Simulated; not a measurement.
# La2Pd4Si4, PBE: a self-consistent calculation at fixed positions

Program: an electronic-structure code (development build), plane waves with its own PAW datasets. The cell is strained, with displaced atoms. It was generated, and needn't be a real material.

## Input

Lengths are in Å, energies in eV and positions fractional. Keys for the starting density, mixing and convergence are left out.

```yaml
crystal:
  lattice:
    - [-2.109612, 2.188954, 4.972355]
    - [4.190877, -0.007309, -0.009123]
    - [2.094993, 6.323286, -4.873072]
  atoms:
    - { symbol: La, position: [0.014775, 0.000147, 0.020836] }
    - { symbol: La, position: [0.506659, 0.036935, 0.484159] }
    - { symbol: Pd, position: [0.107108, 0.183761, 0.643072] }
    - { symbol: Pd, position: [0.63234, 0.218052, 0.145055] }
    - { symbol: Pd, position: [0.332745, 0.701504, 0.859936] }
    - { symbol: Pd, position: [0.875181, 0.741511, 0.38487] }
    - { symbol: Si, position: [0.044152, 0.299693, 0.327496] }
    - { symbol: Si, position: [0.54272, 0.409434, 0.796001] }
    - { symbol: Si, position: [0.447074, 0.597289, 0.243156] }
    - { symbol: Si, position: [0.933891, 0.608175, 0.69484] }
kpoints:
  mp_grid: { grid: [4, 5, 3], shift: [0.0, 0.0, 0.0] }
magnetization:
  spin_polarized: false
scf:
  occupations: { method: fermi_dirac }
  lower_state_search: "off"
hamiltonian:
  pseudopotentials: { kind: paw }
  xc: pbe
basis:
  ecutwfc: 420
```

## Result

- Free energy: -42941.6523 eV per cell, -4294.1652 eV per atom (its zero depends on the PAW datasets)
- Energy extrapolated to zero smearing: -42941.5643 eV per cell
- Valence electrons: 110
- k-points at the start of the run: 31
- Spin: not polarised

Electrons near each atom are the smooth valence density's integral over a sphere (radii in Å: La 1.40, Pd 1.40, Si 1.40). The spheres may overlap, only waves up to 11 Å⁻¹ are summed, and the values aren't ionic charges.

| Atom | Electrons |
|---|---|
| La 1 | 8.23 |
| La 2 | 8.39 |
| Pd 3 | 17.70 |
| Pd 4 | 17.51 |
| Pd 5 | 17.59 |
| Pd 6 | 17.80 |
| Si 7 | 3.97 |
| Si 8 | 3.61 |
| Si 9 | 3.72 |
| Si 10 | 3.99 |

Long-wave Fourier components of the smooth valence density, as the integral over the cell of the density times exp(-iG·r), in electrons:

| h k l | d, Å | Re | Im |
|---|---|---|---|
| 0 0 1 | 7.752 | -3.71 | -0.40 |
| 1 0 0 | 5.270 | 4.74 | -0.93 |
| 1 0 -1 | 4.942 | -45.1 | -8.84 |
| 1 0 1 | 3.942 | 13.6 | -0.05 |
| 0 0 2 | 3.876 | -2.21 | 1.33 |
| 1 -1 -1 | 3.864 | 3.57 | 1.01 |
| 0 1 0 | 3.853 | 9.62 | -1.11 |
| 1 -1 0 | 3.708 | 1.62 | -2.02 |
| 0 1 1 | 3.693 | -6.02 | -3.42 |
| 1 0 -2 | 3.554 | -0.84 | 3.78 |
| 1 -1 -2 | 3.253 | 3.28 | -2.23 |
| 0 1 -1 | 3.249 | -0.95 | 1.17 |
| 1 -1 1 | 2.991 | -33.1 | 9.17 |
| 0 1 2 | 2.981 | -33.0 | -7.69 |

This state isn't known to be the ground state.
